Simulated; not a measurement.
# Ca2In4, r2SCAN +U: a self-consistent calculation at fixed positions

Program: an electronic-structure code (development build), plane waves with its own PAW datasets. The cell is a known structure type with other elements put in, then strained and with its atoms displaced. It was generated, and needn't be a real material.

## Input

Lengths are in Å, energies in eV and positions fractional. Keys for the starting density, mixing and convergence are left out.

```yaml
crystal:
  lattice:
    - [-0.16982, 4.601498, 4.485651]
    - [4.468559, -0.089333, 4.405164]
    - [4.529916, 4.582369, -0.150691]
  atoms:
    - { symbol: Ca, position: [0.141923, 0.109031, 0.140138] }
    - { symbol: Ca, position: [0.871297, 0.854804, 0.909786] }
    - { symbol: In, position: [0.534141, 0.479711, 0.507561] }
    - { symbol: In, position: [0.012442, 0.464638, 0.483934] }
    - { symbol: In, position: [0.505742, 0.448388, 0.010858] }
    - { symbol: In, position: [0.526192, 0.011474, 0.507307] }
kpoints:
  mp_grid: { grid: [4, 4, 4], shift: [0.5, 0.5, 0.5] }
magnetization:
  spin_polarized: false
scf:
  occupations: { method: methfessel_paxton, width: 0.0472 }
  lower_state_search: "off"
hamiltonian:
  pseudopotentials: { kind: paw }
  xc: r2scan
  hubbard:
    projectors: all-electron-ortho-atomic
    sites: [{ species: In, l: d, u_eff: 8.29 }]
basis:
  ecutwfc: 500
```

## Result

- Free energy: -26092.4943 eV per cell, -4348.7490 eV per atom (its zero depends on the PAW datasets)
- Energy extrapolated to zero smearing: -26092.4941 eV per cell
- Valence electrons: 72
- k-points at the start of the run: 32
- Spin: not polarised

Electrons near each atom are the smooth valence density's integral over a sphere (radii in Å: Ca 1.40, In 1.40). The spheres may overlap, only waves up to 11 Å⁻¹ are summed, and the values aren't ionic charges.

| Atom | Electrons |
|---|---|
| Ca 1 | 8.28 |
| Ca 2 | 8.27 |
| In 3 | 11.39 |
| In 4 | 11.39 |
| In 5 | 11.39 |
| In 6 | 11.38 |

Eigenvalues of the Hubbard occupation matrices (for one spin):

- In 3 4d: 1.00 1.00 1.00 1.00 1.00
- In 4 4d: 1.00 1.00 1.00 1.00 1.00
- In 5 4d: 1.00 1.00 1.00 1.00 1.00
- In 6 4d: 1.00 1.00 1.00 1.00 1.00

Long-wave Fourier components of the smooth valence density, as the integral over the cell of the density times exp(-iG·r), in electrons:

| h k l | d, Å | Re | Im |
|---|---|---|---|
| 1 0 0 | 5.391 | -10.7 | 3.16 |
| 0 0 1 | 5.363 | -9.74 | -2.66 |
| 0 1 0 | 5.263 | -9.62 | -6.61 |
| 1 1 1 | 5.129 | 9.28 | 4.28 |
| 1 0 1 | 4.635 | -0.61 | -3.90 |
| 0 1 1 | 4.579 | 0.52 | 2.59 |
| 1 1 0 | 4.516 | -1.25 | 2.79 |
| 1 0 -1 | 3.300 | 11.5 | 0.26 |
| 1 -1 0 | 3.297 | 11.0 | -4.22 |
| 0 1 -1 | 3.261 | 11.7 | 2.61 |
| 1 1 2 | 3.219 | -10.5 | 2.46 |
| 2 1 1 | 3.209 | -11.0 | 2.06 |
| 1 2 1 | 3.136 | -9.77 | -10.7 |
| 1 -1 -1 | 2.815 | 21.9 | -3.07 |

This state isn't known to be the ground state.
